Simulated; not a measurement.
# Cr8Ga4, a composed functional: a self-consistent calculation at fixed positions

Program: an electronic-structure code (development build), plane waves with its own PAW datasets. The cell is a known structure type with other elements put in, then strained and with its atoms displaced. It was generated, and needn't be a real material.

## Input

Lengths are in Å, energies in eV and positions fractional. Keys for the starting density, mixing and convergence are left out.

```yaml
crystal:
  lattice:
    - [4.891523, 0.044073, -0.088726]
    - [-2.407593, 4.250192, 0.061888]
    - [-0.144009, 0.032845, 7.925039]
  atoms:
    - { symbol: Cr, position: [0.858259, 0.673742, 0.257435] }
    - { symbol: Cr, position: [0.165552, 0.834203, 0.74382] }
    - { symbol: Cr, position: [0.328583, 0.180011, 0.253787] }
    - { symbol: Cr, position: [0.197148, 0.341558, 0.740241] }
    - { symbol: Cr, position: [0.828253, 0.159092, 0.246621] }
    - { symbol: Cr, position: [0.655384, 0.820511, 0.743306] }
    - { symbol: Cr, position: [0.006696, 0.990154, 0.007563] }
    - { symbol: Cr, position: [0.00586, 0.001438, 0.497412] }
    - { symbol: Ga, position: [0.362958, 0.704633, 0.068628] }
    - { symbol: Ga, position: [0.671299, 0.340251, 0.559727] }
    - { symbol: Ga, position: [0.317087, 0.676614, 0.428117] }
    - { symbol: Ga, position: [0.665125, 0.326209, 0.933729] }
kpoints:
  mp_grid: { grid: [4, 4, 3], shift: [0.0, 0.5, 0.5] }
magnetization:
  spin_polarized: false
scf:
  occupations: { method: fermi_dirac, width: 0.0132 }
  lower_state_search: "off"
hamiltonian:
  pseudopotentials: { kind: paw }
  xc:
    exchange: { pbe: { weight: 1.0, kappa: 0.835, mu: 0.1641 } }
    correlation: pbesol
basis:
  ecutwfc: 420
```

## Result

- Free energy: -41957.6437 eV per cell, -3496.4703 eV per atom (its zero depends on the PAW datasets)
- Energy extrapolated to zero smearing: -41957.6403 eV per cell
- Valence electrons: 164
- k-points at the start of the run: 24
- Spin: not polarised

Electrons near each atom are the smooth valence density's integral over a sphere (radii in Å: Cr 1.40, Ga 1.40). The spheres may overlap, only waves up to 11 Å⁻¹ are summed, and the values aren't ionic charges.

| Atom | Electrons |
|---|---|
| Cr 1 | 13.85 |
| Cr 2 | 13.76 |
| Cr 3 | 13.82 |
| Cr 4 | 13.73 |
| Cr 5 | 13.82 |
| Cr 6 | 13.71 |
| Cr 7 | 13.72 |
| Cr 8 | 13.90 |
| Ga 9 | 12.09 |
| Ga 10 | 12.09 |
| Ga 11 | 12.14 |
| Ga 12 | 12.04 |

Long-wave Fourier components of the smooth valence density, as its integral over the cell times exp(-iG·r), in electrons:

| h k l | d, Å | Re | Im |
|---|---|---|---|
| 0 0 1 | 7.921 | -2.61 | -1.88 |
| 1 0 0 | 4.277 | 11.1 | -2.43 |
| 0 1 0 | 4.272 | 14.5 | 2.71 |
| 1 -1 0 | 4.210 | 12.2 | -3.46 |
| 0 0 2 | 3.961 | -16.1 | -1.87 |
| 1 0 -1 | 3.807 | -7.61 | 5.46 |
| 1 -1 -1 | 3.774 | 3.28 | -1.25 |
| 0 1 1 | 3.773 | -1.93 | -2.15 |
| 0 1 -1 | 3.746 | 6.78 | 3.21 |
| 1 0 1 | 3.721 | 1.94 | -2.20 |
| 1 -1 1 | 3.664 | -4.18 | 2.36 |
| 1 0 -2 | 2.946 | -2.05 | 2.25 |
| 1 -1 -2 | 2.937 | -8.24 | -0.36 |
| 0 1 2 | 2.917 | 0.31 | -2.55 |

This state isn't known to be the ground state.
